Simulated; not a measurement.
# BaF8B2, a composed functional: a self-consistent calculation at fixed positions

Program: an electronic-structure code (development build), plane waves with its own PAW datasets. The cell is a known structure type with other elements put in, at an estimated volume, with no exact symmetry. It was generated, and needn't be a real material.

## Input

Lengths are in Å, energies in eV and positions fractional. Keys for the starting density, mixing and convergence are left out.

```yaml
crystal:
  lattice:
    - [0.05459419, 5.0437968, -0.05511158]
    - [6.0644282, -2.45376935, 0.11022615]
    - [1.66781663, 0.06789921, -4.4188556]
  atoms:
    - { symbol: Ba, position: [0.004218, 0.999887, 0.002662] }
    - { symbol: F, position: [0.599932, 0.199343, 0.075279] }
    - { symbol: F, position: [0.400579, 0.798097, 0.929896] }
    - { symbol: F, position: [0.767551, 0.541104, 0.148755] }
    - { symbol: F, position: [0.230562, 0.460816, 0.846035] }
    - { symbol: F, position: [0.389782, 0.23282, 0.470977] }
    - { symbol: F, position: [0.15523, 0.768105, 0.533393] }
    - { symbol: F, position: [0.614141, 0.773018, 0.532844] }
    - { symbol: F, position: [0.8466, 0.233118, 0.463052] }
    - { symbol: B, position: [0.652153, 0.304639, 0.292774] }
    - { symbol: B, position: [0.348674, 0.690595, 0.703428] }
kpoints:
  mp_grid: { grid: [4, 3, 4], shift: [0.5, 0.0, 0.0] }
magnetization:
  spin_polarized: false
scf:
  occupations: { method: fermi_dirac }
  lower_state_search: "off"
hamiltonian:
  pseudopotentials: { kind: paw }
  xc:
    exchange: { pbe: { weight: 1.0, kappa: 1.089, mu: 0.253 } }
    correlation: { pbe: { weight: 1.0, beta: 0.0415 } }
basis:
  ecutwfc: 420
```

## Result

- Free energy: -12849.4790 eV per cell, -1168.1345 eV per atom (its zero depends on the PAW datasets)
- Energy extrapolated to zero smearing: -12849.4790 eV per cell
- Valence electrons: 72
- k-points at the start of the run: 24
- Spin: not polarised

Electrons near each atom are the smooth valence density's integral over a sphere (radii in Å: Ba 1.40, F 0.96, B 1.15). The spheres may overlap, only waves up to 11 Å⁻¹ are summed, and the values aren't ionic charges.

| Atom | Electrons |
|---|---|
| Ba 1 | 7.30 |
| F 2 | 6.88 |
| F 3 | 6.85 |
| F 4 | 6.88 |
| F 5 | 6.91 |
| F 6 | 6.87 |
| F 7 | 6.85 |
| F 8 | 6.88 |
| F 9 | 6.85 |
| B 10 | 6.37 |
| B 11 | 6.38 |

Long-wave Fourier components of the smooth valence density, as its integral over the cell times exp(-iG·r), in electrons:

| h k l | d, Å | Re | Im |
|---|---|---|---|
| 0 1 0 | 5.728 | -0.23 | 0.07 |
| 1 0 0 | 4.637 | -7.52 | -0.05 |
| 1 -1 0 | 4.593 | -7.37 | 0.04 |
| 0 0 1 | 4.440 | -1.30 | -0.17 |
| 0 1 1 | 4.285 | -11.4 | -0.07 |
| 1 0 1 | 3.495 | 14.6 | -0.05 |
| 1 -1 -1 | 3.395 | 14.1 | -0.36 |
| 1 1 0 | 3.063 | 6.72 | 0.10 |
| 0 1 -1 | 3.044 | 6.91 | 0.43 |
| 1 -2 0 | 3.025 | 6.74 | -0.06 |
| 1 -1 1 | 3.022 | -14.7 | 0.05 |
| 1 0 -1 | 2.980 | -15.2 | 0.05 |
| 1 1 1 | 2.947 | -0.76 | -0.81 |
| 0 2 1 | 2.897 | 15.0 | -0.41 |

This state isn't known to be the ground state.
